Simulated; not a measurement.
# Ag2O4Cu2, PBE +U: a self-consistent calculation at fixed positions

Program: an electronic-structure code (development build), plane waves with its own PAW datasets. The cell matches entry 3000420 of the Crystallography Open Database, at 1.021 times its volume per atom.

## Input

Lengths are in Å, energies in eV and positions fractional. Keys for the starting density, mixing and convergence are left out.

```yaml
crystal:
  lattice:
    - [1.53030755, 0.88352085, 6.24053889]
    - [-3.06061509, 1.76704171, 12.48107778]
    - [0.0, -1.76705178, 6.24053889]
  atoms:
    - { symbol: Ag, position: [0.0, 0.0, 0.0] }
    - { symbol: Ag, position: [0.0, 0.5, 0.0] }
    - { symbol: O, position: [0.1112, 0.0556, 0.1112] }
    - { symbol: O, position: [0.1112, 0.5556, 0.1112] }
    - { symbol: O, position: [0.8888, 0.4444, 0.8888] }
    - { symbol: O, position: [0.8888, 0.9444, 0.8888] }
    - { symbol: Cu, position: [0.5, 0.25, 0.5], spin: 1.0 }
    - { symbol: Cu, position: [0.5, 0.75, 0.5], spin: 1.0 }
kpoints:
  mp_grid: { grid: [7, 4, 7], shift: [0.5, 0.5, 0.5] }
magnetization:
  spin_polarized: true
scf:
  occupations: { method: fermi_dirac }
hamiltonian:
  pseudopotentials: { kind: paw }
  xc: pbe
  hubbard:
    projectors: all-electron-ortho-atomic
    sites: [{ species: Cu, l: d, u_eff: 4.02 }]
basis:
  ecutwfc: 420
```

## Result

- Free energy: -30691.6797 eV per cell, -3836.4600 eV per atom (its zero depends on the PAW datasets)
- Energy extrapolated to zero smearing: -30691.6347 eV per cell
- Valence electrons: 100
- k-points at the start of the run: 56
- Spin: collinear
- Total spin moment of the cell: about 3.5 μB

Electrons near each atom are the smooth valence density's integral over a sphere (radii in Å: Ag 1.40, O 0.95, Cu 1.40). The spheres may overlap, only waves up to 11 Å⁻¹ are summed, and the values aren't ionic charges. The spin moments are the program's own, from other spheres that don't overlap.

| Atom | Electrons | Spin moment, μB |
|---|---|---|
| Ag 1 | 18.07 | 0.06 |
| Ag 2 | 18.07 | 0.06 |
| O 3 | 5.58 | 0.43 |
| O 4 | 5.58 | 0.43 |
| O 5 | 5.58 | 0.43 |
| O 6 | 5.58 | 0.43 |
| Cu 7 | 18.93 | 0.78 |
| Cu 8 | 18.93 | 0.78 |

Long-wave Fourier components of the smooth valence density, as the integral over the cell of the density times exp(-iG·r), in electrons:

| h k l | d, Å | Re | Im |
|---|---|---|---|
| 1 2 1 | 6.240 | -12.4 | 0.00 |
| 2 4 2 | 3.120 | 46.2 | 0.00 |
| 1 0 0 | 2.624 | 7.78 | 0.00 |
| 0 0 1 | 2.624 | 7.78 | 0.00 |
| 0 2 0 | 2.624 | 7.78 | 0.00 |
| 0 2 1 | 2.550 | 51.3 | 0.00 |
| 1 2 0 | 2.550 | 51.3 | 0.00 |
| 1 0 1 | 2.550 | 51.3 | 0.00 |
| 2 2 1 | 2.306 | 31.7 | 0.00 |
| 1 2 2 | 2.306 | 31.7 | 0.00 |
| 1 4 1 | 2.306 | 31.7 | 0.00 |
| 1 4 2 | 2.163 | -17.8 | 0.00 |
| 2 4 1 | 2.163 | -17.8 | 0.00 |
| 2 2 2 | 2.163 | -17.8 | 0.00 |

This state isn't known to be the ground state.
